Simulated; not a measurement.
# Br6C2H2, a composed functional: a self-consistent calculation at fixed positions

Program: an electronic-structure code (development build), plane waves with its own PAW datasets. The cell is strained, with displaced atoms. It was generated, and needn't be a real material.

## Input

Lengths are in Å, energies in eV and positions fractional. Keys for the starting density, mixing and convergence are left out.

```yaml
crystal:
  lattice:
    - [3.208368, 5.451649, -0.083566]
    - [-3.158895, 5.423086, -0.087106]
    - [0.004078, -0.113532, 7.188182]
  atoms:
    - { symbol: Br, position: [0.711102, 0.934006, 0.986895] }
    - { symbol: Br, position: [0.064669, 0.625224, 0.513358] }
    - { symbol: Br, position: [0.353599, 0.699248, 0.994023] }
    - { symbol: Br, position: [0.305649, 0.05079, 0.499901] }
    - { symbol: Br, position: [0.955615, 0.359785, 0.01071] }
    - { symbol: Br, position: [0.652576, 0.300267, 0.513795] }
    - { symbol: C, position: [0.672798, 0.664208, 0.078084] }
    - { symbol: C, position: [0.318583, 0.342962, 0.585478] }
    - { symbol: H, position: [0.667226, 0.659631, 0.236949] }
    - { symbol: H, position: [0.348057, 0.33981, 0.734781] }
kpoints:
  mp_grid: { grid: [3, 4, 3], shift: [0.5, 0.0, 0.0] }
magnetization:
  spin_polarized: false
scf:
  occupations: { method: cold, width: 0.0163 }
  lower_state_search: "off"
hamiltonian:
  pseudopotentials: { kind: paw }
  xc: { exchange: r2scan, correlation: pbe }
basis:
  ecutwfc: 500
```

## Result

- Free energy: -17289.3717 eV per cell, -1728.9372 eV per atom (its zero depends on the PAW datasets)
- Energy extrapolated to zero smearing: -17289.3717 eV per cell
- Valence electrons: 52
- k-points at the start of the run: 19
- Spin: not polarised

Electrons near each atom are the smooth valence density's integral over a sphere (radii in Å: Br 1.40, C 1.06, H 0.66). The spheres may overlap, only waves up to 11 Å⁻¹ are summed, and the values aren't ionic charges.

| Atom | Electrons |
|---|---|
| Br 1 | 6.17 |
| Br 2 | 6.37 |
| Br 3 | 6.14 |
| Br 4 | 6.18 |
| Br 5 | 6.20 |
| Br 6 | 6.10 |
| C 7 | 3.92 |
| C 8 | 4.09 |
| H 9 | 0.81 |
| H 10 | 0.89 |

Long-wave Fourier components of the smooth valence density, as its integral over the cell times exp(-iG·r), in electrons:

| h k l | d, Å | Re | Im |
|---|---|---|---|
| 0 0 1 | 7.186 | 0.07 | 1.47 |
| 1 0 0 | 5.516 | -3.22 | -0.37 |
| 0 1 0 | 5.472 | -4.89 | 0.14 |
| 1 1 0 | 5.435 | -4.57 | -0.08 |
| 1 0 -1 | 4.407 | -3.08 | 9.50 |
| 1 1 -1 | 4.402 | 4.56 | -8.78 |
| 0 1 -1 | 4.390 | -3.00 | 9.72 |
| 1 0 1 | 4.344 | 3.89 | 8.56 |
| 0 1 1 | 4.318 | 3.31 | 9.53 |
| 1 1 1 | 4.271 | -4.82 | -8.06 |
| 0 0 2 | 3.593 | 23.0 | -5.81 |
| 1 -1 0 | 3.183 | -2.94 | 0.83 |
| 2 1 0 | 3.162 | -3.11 | 0.43 |
| 1 2 0 | 3.137 | -2.11 | -0.50 |

This state isn't known to be the ground state.
